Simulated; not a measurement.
# K2S8Ce2Si2, r2SCAN: a self-consistent calculation at fixed positions

Program: an electronic-structure code (development build), plane waves with its own PAW datasets. The cell is strained, with displaced atoms. It was generated, and needn't be a real material.

## Input

Lengths are in Å, energies in eV and positions fractional. Keys for the starting density, mixing and convergence are left out.

```yaml
crystal:
  lattice:
    - [6.485163, -0.127087, -0.167515]
    - [-0.128463, 6.519986, -0.027563]
    - [-2.812492, 0.016344, 8.116295]
  atoms:
    - { symbol: K, position: [0.700674, 0.241511, 0.911846] }
    - { symbol: K, position: [0.293894, 0.769298, 0.081671] }
    - { symbol: S, position: [0.985239, 0.989877, 0.258218] }
    - { symbol: S, position: [0.99958, 0.500282, 0.724003] }
    - { symbol: S, position: [0.00086, 0.005587, 0.733724] }
    - { symbol: S, position: [0.994088, 0.501617, 0.274947] }
    - { symbol: Ce, position: [0.772698, 0.256388, 0.45502] }
    - { symbol: Ce, position: [0.239768, 0.765828, 0.556426] }
    - { symbol: Si, position: [0.221083, 0.25785, 0.323958] }
    - { symbol: Si, position: [0.7865, 0.752001, 0.678433] }
    - { symbol: S, position: [0.417792, 0.25823, 0.184839] }
    - { symbol: S, position: [0.579754, 0.745848, 0.831115] }
    - { symbol: S, position: [0.396928, 0.22506, 0.550621] }
    - { symbol: S, position: [0.60401, 0.74516, 0.446335] }
kpoints:
  mp_grid: { grid: [3, 3, 3], shift: [0.0, 0.0, 0.5] }
magnetization:
  spin_polarized: false
scf:
  occupations: { method: fermi_dirac }
  lower_state_search: standard
hamiltonian:
  pseudopotentials: { kind: paw }
  xc: r2scan
basis:
  ecutwfc: 500
```

## Result

- Free energy: -24809.6220 eV per cell, -1772.1159 eV per atom (its zero depends on the PAW datasets)
- Energy extrapolated to zero smearing: -24809.3361 eV per cell
- Valence electrons: 98
- k-points at the start of the run: 14
- Spin: not polarised

Electrons near each atom are the smooth valence density's integral over a sphere (radii in Å: K 1.40, S 1.32, Ce 1.40, Si 1.40). The spheres may overlap, only waves up to 11 Å⁻¹ are summed, and the values aren't ionic charges.

| Atom | Electrons |
|---|---|
| K 1 | 7.82 |
| K 2 | 7.82 |
| S 3 | 5.42 |
| S 4 | 5.53 |
| S 5 | 5.55 |
| S 6 | 5.48 |
| Ce 7 | 9.33 |
| Ce 8 | 9.31 |
| Si 9 | 4.58 |
| Si 10 | 4.52 |
| S 11 | 5.59 |
| S 12 | 5.49 |
| S 13 | 5.71 |
| S 14 | 5.66 |

Long-wave Fourier components of the smooth valence density, as its integral over the cell times exp(-iG·r), in electrons:

| h k l | d, Å | Re | Im |
|---|---|---|---|
| 0 0 1 | 8.041 | -16.3 | 0.59 |
| 0 1 0 | 6.516 | 2.04 | 0.20 |
| 1 0 0 | 6.069 | 2.07 | 0.43 |
| 1 0 -1 | 5.955 | 3.63 | -0.11 |
| 0 1 -1 | 5.088 | 7.99 | 0.12 |
| 0 1 1 | 5.038 | -6.51 | 1.36 |
| 1 -1 0 | 4.533 | -14.4 | -1.43 |
| 1 -1 -1 | 4.468 | 0.92 | 1.85 |
| 1 1 0 | 4.355 | 13.2 | -1.66 |
| 1 1 -1 | 4.327 | 0.75 | 0.57 |
| 1 0 1 | 4.187 | -10.6 | -0.21 |
| 1 0 -2 | 4.076 | 4.57 | 0.94 |
| 0 0 2 | 4.020 | 0.92 | -0.34 |
| 1 -1 1 | 3.577 | -2.70 | -0.38 |

This state isn't known to be the ground state.
